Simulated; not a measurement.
# P6Sr2, a composed functional: a self-consistent calculation at fixed positions

Program: an electronic-structure code (development build), plane waves with its own PAW datasets. The cell matches entry 1531295 of the Crystallography Open Database, at 1.030 times its volume per atom.

## Input

Lengths are in Å, energies in eV and positions fractional. Keys for the starting density, mixing and convergence are left out.

```yaml
crystal:
  lattice:
    - [4.64493589, 3.67999704, 0.0]
    - [4.64493589, -3.67999704, 0.0]
    - [2.28669805, 0.0, -5.27161596]
  atoms:
    - { symbol: P, position: [0.0105, 0.0105, 0.6906] }
    - { symbol: P, position: [0.9895, 0.9895, 0.3094] }
    - { symbol: Sr, position: [0.3382, 0.3382, 0.8523] }
    - { symbol: Sr, position: [0.6618, 0.6618, 0.1477] }
    - { symbol: P, position: [0.3964, 0.8844, 0.6795] }
    - { symbol: P, position: [0.1156, 0.6036, 0.3205] }
    - { symbol: P, position: [0.6036, 0.1156, 0.3205] }
    - { symbol: P, position: [0.8844, 0.3964, 0.6795] }
kpoints:
  mp_grid: { grid: [3, 3, 4], shift: [0.5, 0.5, 0.5] }
magnetization:
  spin_polarized: false
scf:
  occupations: { method: fermi_dirac, width: 0.055 }
  lower_state_search: "off"
hamiltonian:
  pseudopotentials: { kind: paw }
  xc: { exchange: slater, correlation: lyp }
basis:
  ecutwfc: 420
```

## Result

- Free energy: -11075.4500 eV per cell, -1384.4313 eV per atom (its zero depends on the PAW datasets)
- Energy extrapolated to zero smearing: -11075.4481 eV per cell
- Valence electrons: 50
- k-points at the start of the run: 12
- Spin: not polarised

Electrons near each atom are the smooth valence density's integral over a sphere (radii in Å: P 1.39, Sr 1.40). The spheres may overlap, only waves up to 11 Å⁻¹ are summed, and the values aren't ionic charges.

| Atom | Electrons |
|---|---|
| P 1 | 4.70 |
| P 2 | 4.70 |
| Sr 3 | 8.05 |
| Sr 4 | 8.05 |
| P 5 | 4.60 |
| P 6 | 4.60 |
| P 7 | 4.60 |
| P 8 | 4.60 |

Long-wave Fourier components of the smooth valence density, as its integral over the cell times exp(-iG·r), in electrons:

| h k l | d, Å | Re | Im |
|---|---|---|---|
| 0 1 0 | 5.570 | -1.00 | 0.00 |
| 1 0 0 | 5.570 | -1.00 | 0.00 |
| 0 0 1 | 5.272 | 0.14 | 0.00 |
| 0 1 1 | 4.450 | 2.88 | 0.00 |
| 1 0 1 | 4.450 | 2.88 | 0.00 |
| 1 1 0 | 4.261 | -2.12 | 0.00 |
| 1 1 1 | 4.240 | -2.45 | 0.00 |
| 1 -1 0 | 3.680 | 6.22 | 0.00 |
| 1 0 -1 | 3.411 | -12.0 | 0.00 |
| 0 1 -1 | 3.411 | -12.0 | 0.00 |
| 1 -1 1 | 3.018 | 7.37 | 0.00 |
| 1 -1 -1 | 3.018 | 7.37 | 0.00 |
| 2 1 1 | 2.826 | 4.78 | 0.00 |
| 1 2 1 | 2.826 | 4.78 | 0.00 |

This state isn't known to be the ground state.
